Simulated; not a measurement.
# Fe2S2, r2SCAN: a self-consistent calculation at fixed positions

Program: an electronic-structure code (development build), plane waves with its own PAW datasets. The cell is a known structure type with other elements put in, at an estimated volume. It was generated, and needn't be a real material.

## Input

Lengths are in Å, energies in eV and positions fractional. Keys for the starting density, mixing and convergence are left out.

```yaml
crystal:
  lattice:
    - [5.09768001, 2.54884001, 2.54884001]
    - [2.54884001, 5.09768001, 2.54884001]
    - [2.54884001, 2.54884001, 5.09768001]
  atoms:
    - { symbol: Fe, position: [0.0, 0.0, 0.0], spin: 4.0 }
    - { symbol: Fe, position: [0.5, 0.5, 0.5], spin: 4.0 }
    - { symbol: S, position: [0.25, 0.25, 0.25] }
    - { symbol: S, position: [0.75, 0.75, 0.75] }
kpoints:
  mp_grid: { grid: [6, 6, 6], shift: [0.0, 0.0, 0.0] }
magnetization:
  spin_polarized: true
scf:
  occupations: { method: gaussian, width: 0.036 }
hamiltonian:
  pseudopotentials: { kind: paw }
  xc: r2scan
basis:
  ecutwfc: 500
```

## Result

- Free energy: -10784.9111 eV per cell, -2696.2278 eV per atom (its zero depends on the PAW datasets)
- Energy extrapolated to zero smearing: -10784.9111 eV per cell
- Valence electrons: 44
- k-points at the start of the run: 112 (the crystal's symmetry wasn't imposed)
- Spin: collinear
- Total spin moment of the cell: about 0.0 μB

Electrons near each atom are the smooth valence density's integral over a sphere (radii in Å: Fe 1.40, S 1.32). The spheres may overlap, only waves up to 11 Å⁻¹ are summed, and the values aren't ionic charges. The spin moments are the program's own, from other spheres that don't overlap.

| Atom | Electrons | Spin moment, μB |
|---|---|---|
| Fe 1 | 15.10 | -3.40 |
| Fe 2 | 15.10 | 3.40 |
| S 3 | 5.47 | 0.00 |
| S 4 | 5.47 | 0.00 |

Long-wave Fourier components of the smooth valence density, as the integral over the cell of the density times exp(-iG·r), in electrons:

| h k l | d, Å | Re | Im |
|---|---|---|---|
| 2 2 2 | 2.943 | 17.3 | 0.00 |
| 0 1 1 | 2.943 | 17.3 | 0.00 |
| 1 0 1 | 2.943 | 17.1 | 0.00 |
| 1 1 0 | 2.943 | 17.3 | 0.00 |
| 1 1 2 | 2.549 | 24.3 | 0.00 |
| 1 2 1 | 2.549 | 24.2 | 0.00 |
| 2 1 1 | 2.549 | 24.3 | 0.00 |
| 3 2 3 | 1.802 | 15.8 | 0.00 |
| 3 3 2 | 1.802 | 16.2 | 0.00 |
| 2 3 3 | 1.802 | 16.2 | 0.00 |
| 0 1 -1 | 1.802 | 15.9 | 0.00 |
| 1 0 -1 | 1.802 | 16.3 | 0.00 |
| 1 -1 0 | 1.802 | 15.9 | 0.00 |
| 3 3 4 | 1.537 | 12.5 | 0.00 |

This state isn't known to be the ground state.
